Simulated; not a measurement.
# Cr2O2Br2, LDA: a self-consistent calculation at fixed positions

Program: an electronic-structure code (development build), plane waves with its own PAW datasets. The cell is strained, with displaced atoms. It was generated, and needn't be a real material.

## Input

Lengths are in Å, energies in eV and positions fractional. Keys for the starting density, mixing and convergence are left out.

```yaml
crystal:
  lattice:
    - [3.904183, 0.015652, -0.021552]
    - [0.013095, 3.305317, 0.011087]
    - [-0.046642, 0.028678, 8.390579]
  atoms:
    - { symbol: Cr, position: [0.231115, 0.223575, 0.120648], spin: 3, spin_axis: [1.0, 0.0, 0.0] }
    - { symbol: Cr, position: [0.727427, 0.808504, 0.90646], spin: 3, spin_axis: [-0.5, 0.86602, 0.0] }
    - { symbol: O, position: [0.223586, 0.790303, 0.935934] }
    - { symbol: O, position: [0.78518, 0.265275, 0.025306] }
    - { symbol: Br, position: [0.246713, 0.763485, 0.313405] }
    - { symbol: Br, position: [0.762916, 0.370232, 0.67699] }
kpoints:
  mp_grid: { grid: [5, 5, 2], shift: [0.5, 0.0, 0.5] }
magnetization:
  noncollinear: true
  spin_orbit: false
scf:
  occupations: { method: fermi_dirac, width: 0.0523 }
hamiltonian:
  pseudopotentials: { kind: paw }
  xc: lda
basis:
  ecutwfc: 420
```

## Result

- Free energy: -13145.4533 eV per cell, -2190.9089 eV per atom (its zero depends on the PAW datasets)
- Energy extrapolated to zero smearing: -13145.4496 eV per cell
- Valence electrons: 54
- k-points at the start of the run: 25
- Spin: spinor wavefunctions
- Total spin moment of the cell: about (0.0, 0.0, 0.0) μB

Electrons near each atom are the smooth valence density's integral over a sphere (radii in Å: Cr 1.40, O 0.95, Br 1.40). The spheres may overlap, only waves up to 11 Å⁻¹ are summed, and the values aren't ionic charges. The spin moments are the program's own, under a smooth weight round each atom that overlaps its neighbours', so an atom can show some of a neighbour's spin and they needn't add up to the total.

| Atom | Electrons | Spin moment (x, y, z), μB |
|---|---|---|
| Cr 1 | 13.69 | 2.10, -1.19, 0.00 |
| Cr 2 | 14.05 | -2.07, 1.17, 0.00 |
| O 3 | 5.63 | -0.18, 0.10, 0.00 |
| O 4 | 5.72 | -0.10, 0.06, 0.00 |
| Br 5 | 6.24 | 0.07, -0.04, 0.00 |
| Br 6 | 6.08 | -0.01, 0.01, 0.00 |

Long-wave Fourier components of the smooth valence density, as its integral over the cell times exp(-iG·r), in electrons:

| h k l | d, Å | Re | Im |
|---|---|---|---|
| 0 0 1 | 8.390 | 26.2 | -0.45 |
| 0 0 2 | 4.195 | 7.45 | 0.82 |
| 1 0 0 | 3.904 | 2.15 | -0.15 |
| 1 0 -1 | 3.555 | 18.0 | 2.37 |
| 1 0 1 | 3.525 | -15.2 | -0.24 |
| 0 1 0 | 3.305 | 3.89 | 0.25 |
| 0 1 1 | 3.082 | -3.60 | -0.82 |
| 0 1 -1 | 3.068 | 14.4 | 0.77 |
| 1 0 -2 | 2.874 | 9.79 | 6.45 |
| 1 0 2 | 2.842 | -8.26 | 2.13 |
| 0 0 3 | 2.797 | 2.51 | 4.39 |
| 0 1 2 | 2.605 | -19.9 | 4.42 |
| 0 1 -2 | 2.588 | 24.5 | -2.52 |
| 1 1 0 | 2.533 | -5.13 | -3.67 |

This state isn't known to be the ground state.
